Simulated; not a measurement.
# Mn4Ge2O8, a composed functional +U: a self-consistent calculation at fixed positions

Program: an electronic-structure code (development build), plane waves with its own PAW datasets. The cell is a slab in vacuum. It was generated, and needn't be a real material.

## Input

Lengths are in Å, energies in eV and positions fractional. Keys for the starting density, mixing and convergence are left out.

```yaml
crystal:
  lattice:
    - [3.091422, 0.0, 0.0]
    - [0.027046, -5.026531, 0.0]
    - [0.0, 0.0, 19.084332]
  atoms:
    - { symbol: Mn, position: [0.518581, 0.126705, 0.439907], spin: 4.5 }
    - { symbol: Mn, position: [0.47392, 0.970087, 0.135836], spin: 4.5 }
    - { symbol: Mn, position: [0.474004, 0.612331, 0.376327], spin: 4.5 }
    - { symbol: Mn, position: [0.520775, 0.447094, 0.202947], spin: 4.5 }
    - { symbol: Ge, position: [0.985845, 0.035318, 0.291073], spin: 0.0 }
    - { symbol: Ge, position: [0.957941, 0.49365, 0.053376], spin: 0.0 }
    - { symbol: O, position: [0.52376, 0.272214, 0.307317], spin: 0.0 }
    - { symbol: O, position: [0.537531, 0.820648, 0.258537], spin: 0.0 }
    - { symbol: O, position: [0.468424, 0.730911, 0.029971], spin: 0.0 }
    - { symbol: O, position: [0.548115, 0.286514, 0.075559], spin: 0.0 }
    - { symbol: O, position: [0.977621, 0.444376, 0.438333], spin: 0.0 }
    - { symbol: O, position: [0.058243, 0.651027, 0.137778], spin: 0.0 }
    - { symbol: O, position: [0.010849, 0.92497, 0.385655], spin: 0.0 }
    - { symbol: O, position: [0.011779, 0.14984, 0.201656], spin: 0.0 }
kpoints:
  mp_grid: { grid: [6, 4, 1], shift: [0.0, 0.5, 0.0] }
magnetization:
  spin_polarized: true
scf:
  occupations: { method: fermi_dirac }
hamiltonian:
  pseudopotentials: { kind: paw }
  xc:
    exchange: { pbe: { weight: 1.0, kappa: 1.158, mu: 0.2475 } }
    correlation: pbe
  hubbard: { projectors: atomic, sites: [{ species: Mn, l: d, u_eff: 1.04 }] }
basis:
  ecutwfc: 420
```

## Result

- Free energy: -28834.0907 eV per cell, -2059.5779 eV per atom (its zero depends on the PAW datasets)
- Energy extrapolated to zero smearing: -28834.0692 eV per cell
- Valence electrons: 136
- k-points at the start of the run: 12
- Spin: collinear
- Total spin moment of the cell: about 0.1 μB

Electrons near each atom are the smooth valence density's integral over a sphere (radii in Å: Mn 1.40, Ge 1.40, O 0.95). The spheres may overlap, only waves up to 11 Å⁻¹ are summed, and the values aren't ionic charges. The spin moments are the program's own, from other spheres that don't overlap.

| Atom | Electrons | Spin moment, μB |
|---|---|---|
| Mn 1 | 14.09 | -3.94 |
| Mn 2 | 14.38 | -3.81 |
| Mn 3 | 14.27 | 3.97 |
| Mn 4 | 14.32 | 4.02 |
| Ge 5 | 14.37 | 0.00 |
| Ge 6 | 14.19 | -0.01 |
| O 7 | 5.77 | 0.03 |
| O 8 | 5.74 | 0.04 |
| O 9 | 5.60 | -0.03 |
| O 10 | 5.84 | -0.01 |
| O 11 | 5.61 | 0.01 |
| O 12 | 5.79 | 0.00 |
| O 13 | 5.76 | 0.01 |
| O 14 | 5.83 | 0.01 |

Long-wave Fourier components of the smooth valence density, as its integral over the cell times exp(-iG·r), in electrons:

| h k l | d, Å | Re | Im |
|---|---|---|---|
| 0 0 1 | 19.084 | 3.66 | -90.8 |
| 0 0 2 | 9.542 | -6.44 | -1.33 |
| 0 0 3 | 6.361 | 0.27 | -32.3 |
| 0 1 0 | 5.027 | -1.31 | -5.28 |
| 0 1 1 | 4.861 | -15.7 | 2.54 |
| 0 1 -1 | 4.861 | -7.97 | 11.3 |
| 0 0 4 | 4.771 | -10.8 | 5.34 |
| 0 1 2 | 4.447 | -12.0 | 8.59 |
| 0 1 -2 | 4.447 | -12.9 | -5.32 |
| 0 1 3 | 3.944 | -1.72 | 19.4 |
| 0 1 -3 | 3.944 | -8.68 | -0.07 |
| 0 0 5 | 3.817 | 10.2 | -16.7 |
| 0 1 4 | 3.460 | 5.19 | -8.74 |
| 0 1 -4 | 3.460 | -8.20 | -13.0 |

This state isn't known to be the ground state.
